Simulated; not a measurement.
# LaS, LDA: a self-consistent calculation at fixed positions

Program: an electronic-structure code (development build), plane waves with its own PAW datasets. The cell is strained, with displaced atoms. It was generated, and needn't be a real material.

## Input

Lengths are in Å, energies in eV and positions fractional. Keys for the starting density, mixing and convergence are left out.

```yaml
crystal:
  lattice:
    - [0.006694, 2.908906, 2.904242]
    - [2.885781, 0.010142, 2.900794]
    - [2.882787, 2.902465, 0.013135]
  atoms:
    - { symbol: La, position: [0.978938, 0.007554, 0.015474] }
    - { symbol: S, position: [0.503028, 0.484986, 0.529864] }
kpoints:
  mp_grid: { grid: [5, 5, 5], shift: [0.5, 0.5, 0.0] }
magnetization:
  spin_polarized: false
scf:
  occupations: { method: cold, width: 0.0235 }
  lower_state_search: "off"
hamiltonian:
  pseudopotentials: { kind: paw }
  xc: lda
basis:
  ecutwfc: 420
```

## Result

- Free energy: -6950.1471 eV per cell, -3475.0735 eV per atom (its zero depends on the PAW datasets)
- Energy extrapolated to zero smearing: -6950.1470 eV per cell
- Valence electrons: 17
- k-points at the start of the run: 63
- Spin: not polarised

Electrons near each atom are the smooth valence density's integral over a sphere (radii in Å: La 1.40, S 1.32). The spheres may overlap, only waves up to 11 Å⁻¹ are summed, and the values aren't ionic charges.

| Atom | Electrons |
|---|---|
| La 1 | 8.30 |
| S 2 | 5.46 |

Long-wave Fourier components of the smooth valence density, as its integral over the cell times exp(-iG·r), in electrons:

| h k l | d, Å | Re | Im |
|---|---|---|---|
| 1 1 1 | 3.351 | 1.65 | 0.30 |
| 1 0 0 | 3.341 | 1.58 | 0.69 |
| 0 1 0 | 3.336 | 1.63 | -0.53 |
| 0 0 1 | 3.331 | 1.65 | 0.13 |
| 1 0 1 | 2.901 | 6.22 | -0.38 |
| 1 1 0 | 2.896 | 6.28 | 0.51 |
| 0 1 1 | 2.881 | 6.14 | -0.77 |
| 2 1 1 | 2.055 | 2.46 | 0.06 |
| 1 2 1 | 2.046 | 2.43 | -0.11 |
| 1 1 2 | 2.045 | 2.40 | -0.44 |
| 0 1 -1 | 2.043 | 2.39 | 0.33 |
| 1 -1 0 | 2.043 | 2.40 | 0.16 |
| 1 0 -1 | 2.039 | 2.35 | 0.49 |
| 2 1 2 | 1.752 | 0.45 | 0.12 |

This state isn't known to be the ground state.
